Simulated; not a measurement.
# CsO10Ba2Sc3, a composed functional: a self-consistent calculation at fixed positions

Program: an electronic-structure code (development build), plane waves with its own PAW datasets. The cell is a known structure type with other elements put in, at an estimated volume. It was generated, and needn't be a real material.

## Input

Lengths are in Å, energies in eV and positions fractional. Keys for the starting density, mixing and convergence are left out.

```yaml
crystal:
  lattice:
    - [4.073765, 0.0, 0.0]
    - [0.0, 4.073765, 0.0]
    - [0.0, 0.0, 15.959866]
  atoms:
    - { symbol: Cs, position: [0.5, 0.5, 0.5] }
    - { symbol: O, position: [0.0, 0.0, 0.402] }
    - { symbol: O, position: [0.0, 0.0, 0.598] }
    - { symbol: O, position: [0.0, 0.5, 0.268] }
    - { symbol: O, position: [0.5, 0.0, 0.268] }
    - { symbol: O, position: [0.0, 0.5, 0.732] }
    - { symbol: O, position: [0.5, 0.0, 0.732] }
    - { symbol: Ba, position: [0.5, 0.5, 0.1437] }
    - { symbol: Ba, position: [0.5, 0.5, 0.8563] }
    - { symbol: Sc, position: [0.0, 0.0, 0.2908] }
    - { symbol: Sc, position: [0.0, 0.0, 0.7092] }
    - { symbol: O, position: [0.0, 0.0, 0.122] }
    - { symbol: O, position: [0.0, 0.0, 0.878] }
    - { symbol: O, position: [0.0, 0.5, 0.0] }
    - { symbol: O, position: [0.5, 0.0, 0.0] }
    - { symbol: Sc, position: [0.0, 0.0, 0.0] }
kpoints:
  mp_grid: { grid: [5, 5, 2], shift: [0.0, 0.0, 0.0] }
magnetization:
  spin_polarized: false
scf:
  occupations: { method: fermi_dirac }
  lower_state_search: "off"
hamiltonian:
  pseudopotentials: { kind: paw }
  xc: { exchange: { pbe: 0.83, slater: 0.17 }, correlation: pbe }
basis:
  ecutwfc: 420
```

## Result

- Free energy: -29471.6385 eV per cell, -1841.9774 eV per atom (its zero depends on the PAW datasets)
- Energy extrapolated to zero smearing: -29471.2567 eV per cell
- Valence electrons: 122
- k-points at the start of the run: 12
- Spin: not polarised

Electrons near each atom are the smooth valence density's integral over a sphere (radii in Å: Cs 1.40, O 0.95, Ba 1.40, Sc 1.40). The spheres may overlap, only waves up to 11 Å⁻¹ are summed, and the values aren't ionic charges.

| Atom | Electrons |
|---|---|
| Cs 1 | 6.67 |
| O 2 | 5.53 |
| O 3 | 5.53 |
| O 4 | 5.53 |
| O 5 | 5.53 |
| O 6 | 5.53 |
| O 7 | 5.53 |
| Ba 8 | 7.36 |
| Ba 9 | 7.36 |
| Sc 10 | 10.63 |
| Sc 11 | 10.63 |
| O 12 | 5.53 |
| O 13 | 5.53 |
| O 14 | 5.56 |
| O 15 | 5.56 |
| Sc 16 | 10.72 |

Long-wave Fourier components of the smooth valence density, as its integral over the cell times exp(-iG·r), in electrons:

| h k l | d, Å | Re | Im |
|---|---|---|---|
| 0 0 1 | 15.960 | 16.6 | 0.00 |
| 0 0 2 | 7.980 | -10.4 | 0.00 |
| 0 0 3 | 5.320 | 16.9 | 0.00 |
| 0 1 0 | 4.074 | 28.8 | 0.00 |
| 1 0 0 | 4.074 | 28.8 | 0.00 |
| 0 0 4 | 3.990 | 21.6 | 0.00 |
| 0 1 1 | 3.947 | 1.01 | 0.00 |
| 0 1 -1 | 3.947 | 1.01 | 0.00 |
| 1 0 1 | 3.947 | 1.01 | 0.00 |
| 1 0 -1 | 3.947 | 1.01 | 0.00 |
| 0 1 2 | 3.628 | -3.66 | 0.00 |
| 0 1 -2 | 3.628 | -3.66 | 0.00 |
| 1 0 2 | 3.628 | -3.66 | 0.00 |
| 1 0 -2 | 3.628 | -3.66 | 0.00 |

This state isn't known to be the ground state.
